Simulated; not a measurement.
# KSn2Au2, r2SCANh: a self-consistent calculation at fixed positions

Program: an electronic-structure code (development build), plane waves with its own PAW datasets. The cell is a known structure type with other elements put in, at an estimated volume. It was generated, and needn't be a real material.

## Input

Lengths are in Å, energies in eV and positions fractional. Keys for the starting density, mixing and convergence are left out.

```yaml
crystal:
  lattice:
    - [4.123719, 0.0, 0.0]
    - [-2.06186, 3.571248, 0.0]
    - [-2.06186, 1.190413, 9.463822]
  atoms:
    - { symbol: K, position: [0.0, 0.0, 0.0] }
    - { symbol: Sn, position: [0.2103, 0.7897, 0.6309] }
    - { symbol: Sn, position: [0.7897, 0.2103, 0.3691] }
    - { symbol: Au, position: [0.4074, 0.5926, 0.2222] }
    - { symbol: Au, position: [0.5926, 0.4074, 0.7778] }
kpoints:
  mp_grid: { grid: [4, 4, 1], shift: [0, 0, 0] }
magnetization:
  spin_polarized: false
scf:
  occupations: { method: fermi_dirac }
hamiltonian:
  pseudopotentials: { kind: paw }
  xc: r2scanh
basis:
  ecutwfc: 500
```

## Result

The hybrid ran on the mesh above. Its free energy and density were then corrected to a 5×5×2 mesh, by adding the change that an r2SCAN run showed between the two meshes.

- Free energy: -39943.9247 eV per cell, -7988.7849 eV per atom (its zero depends on the PAW datasets)
- Valence electrons: 75
- k-points at the start of the run: 7
- Spin: not polarised

Electrons near each atom are the smooth valence density's integral over a sphere (radii in Å: K 1.40, Sn 1.40, Au 1.40). The spheres may overlap, only waves up to 11 Å⁻¹ are summed, and the values aren't ionic charges.

| Atom | Electrons |
|---|---|
| K 1 | 7.90 |
| Sn 2 | 12.13 |
| Sn 3 | 12.13 |
| Au 4 | 17.92 |
| Au 5 | 17.92 |

Long-wave Fourier components of the smooth valence density, as its integral over the cell times exp(-iG·r), in electrons:

| h k l | d, Å | Re | Im |
|---|---|---|---|
| 0 0 1 | 9.464 | -3.23 | 0.00 |
| 0 0 2 | 4.732 | -24.0 | 0.00 |
| 0 1 0 | 3.543 | -12.0 | 0.00 |
| 1 0 0 | 3.543 | -12.0 | 0.00 |
| 1 -1 -1 | 3.543 | -12.0 | 0.00 |
| 0 1 1 | 3.463 | 0.14 | 0.00 |
| 1 0 -1 | 3.463 | 0.14 | 0.00 |
| 1 -1 0 | 3.463 | 0.13 | 0.00 |
| 0 1 -1 | 3.190 | -2.42 | 0.00 |
| 1 -1 -2 | 3.190 | -2.43 | 0.00 |
| 1 0 1 | 3.190 | -2.42 | 0.00 |
| 0 0 3 | 3.155 | 5.98 | 0.00 |
| 0 1 2 | 3.023 | 43.6 | 0.00 |
| 1 0 -2 | 3.023 | 43.6 | 0.00 |

This state isn't known to be the ground state.
